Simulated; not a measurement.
# GeMg2, LDA with spin-orbit coupling: a self-consistent calculation at fixed positions

Program: an electronic-structure code (development build), plane waves with its own PAW datasets. The cell is strained, with displaced atoms. It was generated, and needn't be a real material.

## Input

Lengths are in Å, energies in eV and positions fractional. Keys for the starting density, mixing and convergence are left out.

```yaml
crystal:
  lattice:
    - [-0.057279, 3.281151, 3.248838]
    - [3.115214, -0.013557, 3.205116]
    - [3.180793, 3.303009, -0.079137]
  atoms:
    - { symbol: Ge, position: [0.000868, 0.010605, 0.990258] }
    - { symbol: Mg, position: [0.246599, 0.293837, 0.243443] }
    - { symbol: Mg, position: [0.738855, 0.748305, 0.748169] }
kpoints:
  mp_grid: { grid: [5, 5, 5], shift: [0.0, 0.5, 0.5] }
magnetization:
  noncollinear: true
  spin_orbit: true
scf:
  occupations: { method: fermi_dirac, width: 0.0218 }
hamiltonian:
  pseudopotentials: { kind: paw_fr }
  xc: lda
basis:
  ecutwfc: 420
```

## Result

- Free energy: -8019.8918 eV per cell, -2673.2973 eV per atom (its zero depends on the PAW datasets)
- Energy extrapolated to zero smearing: -8019.8915 eV per cell
- Valence electrons: 34
- k-points at the start of the run: 63
- Spin: spinor wavefunctions, with every site's spin moment under 0.01 μB

Electrons near each atom are the smooth valence density's integral over a sphere (radii in Å: Ge 1.40, Mg 1.40). The spheres may overlap, only waves up to 11 Å⁻¹ are summed, and the values aren't ionic charges.

| Atom | Electrons |
|---|---|
| Ge 1 | 13.02 |
| Mg 2 | 8.90 |
| Mg 3 | 8.89 |

Long-wave Fourier components of the smooth valence density, as its integral over the cell times exp(-iG·r), in electrons:

| h k l | d, Å | Re | Im |
|---|---|---|---|
| 0 0 1 | 3.813 | 11.3 | 0.68 |
| 1 0 0 | 3.780 | 10.6 | -0.08 |
| 0 1 0 | 3.709 | 8.68 | -0.43 |
| 1 1 1 | 3.689 | 13.2 | -0.26 |
| 1 0 1 | 3.299 | -4.41 | -0.49 |
| 1 1 0 | 3.265 | -4.19 | 0.52 |
| 0 1 1 | 3.175 | -4.24 | 1.47 |
| 0 1 -1 | 2.333 | 20.3 | -2.99 |
| 1 0 -1 | 2.321 | 20.6 | -0.30 |
| 2 1 1 | 2.308 | 20.4 | -0.31 |
| 1 1 2 | 2.290 | 20.4 | -0.02 |
| 1 -1 0 | 2.285 | 20.1 | 2.67 |
| 1 2 1 | 2.234 | 19.4 | -2.86 |
| 1 0 2 | 1.994 | 7.05 | 0.82 |

This state isn't known to be the ground state.
